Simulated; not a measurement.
# O4I2Bi2K2, r2SCAN: a self-consistent calculation at fixed positions

Program: an electronic-structure code (development build), plane waves with its own PAW datasets. The cell is a known structure type with other elements put in, then strained and with its atoms displaced. It was generated, and needn't be a real material.

## Input

Lengths are in Å, energies in eV and positions fractional. Keys for the starting density, mixing and convergence are left out.

```yaml
crystal:
  lattice:
    - [6.116322, -0.006914, -0.027364]
    - [3.066174, -7.008463, -0.029283]
    - [0.026333, -0.012953, -5.87698]
  atoms:
    - { symbol: O, position: [0.250271, 0.018025, 0.981354] }
    - { symbol: O, position: [0.776362, 0.982349, 0.478671] }
    - { symbol: O, position: [0.767811, 0.991633, 0.009114] }
    - { symbol: O, position: [0.275299, 0.996564, 0.514391] }
    - { symbol: I, position: [0.722814, 0.512253, 0.732593] }
    - { symbol: I, position: [0.245233, 0.51663, 0.267821] }
    - { symbol: Bi, position: [0.069073, 0.850211, 0.744106] }
    - { symbol: Bi, position: [0.906803, 0.16364, 0.252617] }
    - { symbol: K, position: [0.388653, 0.205224, 0.739715] }
    - { symbol: K, position: [0.588607, 0.795553, 0.249908] }
kpoints:
  mp_grid: { grid: [3, 3, 3], shift: [0.5, 0.5, 0.0] }
magnetization:
  spin_polarized: false
scf:
  occupations: { method: fermi_dirac }
  lower_state_search: "off"
hamiltonian:
  pseudopotentials: { kind: paw }
  xc: r2scan
basis:
  ecutwfc: 500
```

## Result

- Free energy: -45235.8172 eV per cell, -4523.5817 eV per atom (its zero depends on the PAW datasets)
- Energy extrapolated to zero smearing: -45235.6246 eV per cell
- Valence electrons: 106
- k-points at the start of the run: 14
- Spin: not polarised

Electrons near each atom are the smooth valence density's integral over a sphere (radii in Å: O 0.95, I 1.40, Bi 1.40, K 1.40). The spheres may overlap, only waves up to 11 Å⁻¹ are summed, and the values aren't ionic charges.

| Atom | Electrons |
|---|---|
| O 1 | 5.45 |
| O 2 | 5.54 |
| O 3 | 5.51 |
| O 4 | 5.46 |
| I 5 | 15.06 |
| I 6 | 15.05 |
| Bi 7 | 12.52 |
| Bi 8 | 12.49 |
| K 9 | 7.93 |
| K 10 | 7.91 |

Long-wave Fourier components of the smooth valence density, as its integral over the cell times exp(-iG·r), in electrons:

| h k l | d, Å | Re | Im |
|---|---|---|---|
| 0 1 0 | 7.005 | 11.3 | 2.57 |
| 0 0 1 | 5.877 | -4.33 | 0.08 |
| 1 1 0 | 5.610 | 11.1 | -0.02 |
| 1 0 0 | 5.601 | 7.42 | 0.47 |
| 0 1 1 | 4.512 | -1.91 | -0.26 |
| 0 1 -1 | 4.492 | 6.88 | -1.83 |
| 1 1 1 | 4.078 | 9.82 | -1.09 |
| 1 0 1 | 4.067 | -4.96 | -1.06 |
| 1 0 -1 | 4.041 | 6.09 | 1.87 |
| 1 1 -1 | 4.038 | -10.2 | 0.41 |
| 1 2 0 | 3.716 | 2.05 | 0.68 |
| 1 -1 0 | 3.708 | 8.53 | 0.61 |
| 0 2 0 | 3.502 | 25.0 | -2.72 |
| 1 2 1 | 3.153 | -45.2 | 0.77 |

This state isn't known to be the ground state.
